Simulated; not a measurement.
# Tl2K2O2, PBE0: a self-consistent calculation at fixed positions

Program: an electronic-structure code (development build), plane waves with its own PAW datasets. The cell matches entry 1528008 of the Crystallography Open Database, at 0.979 times its volume per atom.

## Input

Lengths are in Å, energies in eV and positions fractional. Keys for the starting density, mixing and convergence are left out.

```yaml
crystal:
  lattice:
    - [0.0, 3.595447, 0.0]
    - [6.389589, -1.797724, 0.0]
    - [1.772721, 0.0, -5.984607]
  atoms:
    - { symbol: Tl, position: [0.362, 0.724, 0.851] }
    - { symbol: Tl, position: [0.638, 0.276, 0.149] }
    - { symbol: K, position: [0.128, 0.256, 0.654] }
    - { symbol: K, position: [0.872, 0.744, 0.346] }
    - { symbol: O, position: [0.748, 0.496, 0.76] }
    - { symbol: O, position: [0.252, 0.504, 0.24] }
kpoints:
  mp_grid: { grid: [3, 2, 2], shift: [0, 0, 0] }
magnetization:
  spin_polarized: false
scf:
  occupations: { method: fermi_dirac }
hamiltonian:
  pseudopotentials: { kind: paw }
  xc: pbe0
basis:
  ecutwfc: 420
```

## Result

The hybrid ran on the mesh above. Its free energy and density were then corrected to a 5×3×3 mesh, by adding the change that a PBE run showed between the two meshes.

- Free energy: -27101.9390 eV per cell, -4516.9898 eV per atom (its zero depends on the PAW datasets)
- Valence electrons: 56
- k-points at the start of the run: 8
- Spin: not polarised

Electrons near each atom are the smooth valence density's integral over a sphere (radii in Å: Tl 1.40, K 1.40, O 0.95). The spheres may overlap, only waves up to 11 Å⁻¹ are summed, and the values aren't ionic charges.

| Atom | Electrons |
|---|---|
| Tl 1 | 11.24 |
| Tl 2 | 11.24 |
| K 3 | 7.91 |
| K 4 | 7.91 |
| O 5 | 5.58 |
| O 6 | 5.58 |

Long-wave Fourier components of the smooth valence density, as its integral over the cell times exp(-iG·r), in electrons:

| h k l | d, Å | Re | Im |
|---|---|---|---|
| 0 1 0 | 6.127 | -15.6 | 0.00 |
| 0 0 1 | 5.985 | 5.03 | 0.00 |
| 0 1 1 | 5.059 | -6.51 | 0.00 |
| 0 1 -1 | 3.778 | 1.56 | 0.00 |
| 1 0 0 | 3.450 | -2.65 | 0.00 |
| 1 -1 0 | 3.450 | -2.65 | 0.00 |
| 0 2 1 | 3.108 | 0.65 | 0.00 |
| 1 0 1 | 3.098 | -4.05 | 0.00 |
| 1 -1 -1 | 3.098 | -4.05 | 0.00 |
| 0 2 0 | 3.063 | -14.4 | 0.00 |
| 0 1 2 | 3.052 | -13.0 | 0.00 |
| 0 0 2 | 2.992 | -17.1 | 0.00 |
| 1 0 -1 | 2.891 | -14.1 | 0.00 |
| 1 -1 1 | 2.891 | -14.1 | 0.00 |

This state isn't known to be the ground state.
